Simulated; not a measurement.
# TlF6Bi, PBE with spin-orbit coupling: a self-consistent calculation at fixed positions

Program: an electronic-structure code (development build), plane waves with its own PAW datasets. The cell is a known structure type with other elements put in, at an estimated volume. It was generated, and needn't be a real material.

## Input

Lengths are in Å, energies in eV and positions fractional. Keys for the starting density, mixing and convergence are left out.

```yaml
crystal:
  lattice:
    - [3.83775, 2.215722, 2.669486]
    - [-3.83775, 2.215722, 2.669486]
    - [0.0, -4.431454, 2.669486]
  atoms:
    - { symbol: Tl, position: [0.5, 0.5, 0.5] }
    - { symbol: F, position: [0.716, 0.789, 0.103] }
    - { symbol: F, position: [0.103, 0.716, 0.789] }
    - { symbol: F, position: [0.789, 0.103, 0.716] }
    - { symbol: F, position: [0.284, 0.211, 0.897] }
    - { symbol: F, position: [0.897, 0.284, 0.211] }
    - { symbol: F, position: [0.211, 0.897, 0.284] }
    - { symbol: Bi, position: [0.0, 0.0, 0.0] }
kpoints:
  mp_grid: { grid: [4, 4, 4], shift: [0.5, 0.5, 0.5] }
magnetization:
  noncollinear: true
  spin_orbit: true
scf:
  occupations: { method: cold, width: 0.018 }
hamiltonian:
  pseudopotentials: { kind: paw_fr }
  xc: pbe
basis:
  ecutwfc: 420
```

## Result

- Free energy: -28765.1850 eV per cell, -3595.6481 eV per atom (its zero depends on the PAW datasets)
- Energy extrapolated to zero smearing: -28765.1850 eV per cell
- Valence electrons: 70
- k-points at the start of the run: 12
- Spin: spinor wavefunctions, with every site's spin moment under 0.01 μB

Electrons near each atom are the smooth valence density's integral over a sphere (radii in Å: Tl 1.40, F 0.96, Bi 1.40). The spheres may overlap, only waves up to 11 Å⁻¹ are summed, and the values aren't ionic charges.

| Atom | Electrons |
|---|---|
| Tl 1 | 11.06 |
| F 2 | 6.76 |
| F 3 | 6.76 |
| F 4 | 6.76 |
| F 5 | 6.76 |
| F 6 | 6.76 |
| F 7 | 6.76 |
| Bi 8 | 14.25 |

Long-wave Fourier components of the smooth valence density, as its integral over the cell times exp(-iG·r), in electrons:

| h k l | d, Å | Re | Im |
|---|---|---|---|
| 0 0 1 | 5.115 | 12.0 | 0.00 |
| 0 1 0 | 5.115 | 12.0 | 0.00 |
| 1 0 0 | 5.115 | 12.0 | 0.00 |
| 1 -1 0 | 3.838 | 14.9 | 0.00 |
| 0 1 -1 | 3.838 | 14.9 | 0.00 |
| 1 0 -1 | 3.838 | 14.9 | 0.00 |
| 0 1 1 | 3.430 | 18.9 | 0.00 |
| 1 0 1 | 3.430 | 18.9 | 0.00 |
| 1 1 0 | 3.430 | 18.9 | 0.00 |
| 1 1 -1 | 3.070 | 7.61 | 0.00 |
| 1 -1 1 | 3.070 | 7.61 | 0.00 |
| 1 -1 -1 | 3.070 | 7.61 | 0.00 |
| 1 1 1 | 2.670 | -23.1 | 0.00 |
| 0 0 2 | 2.557 | -2.79 | 0.00 |

This state isn't known to be the ground state.
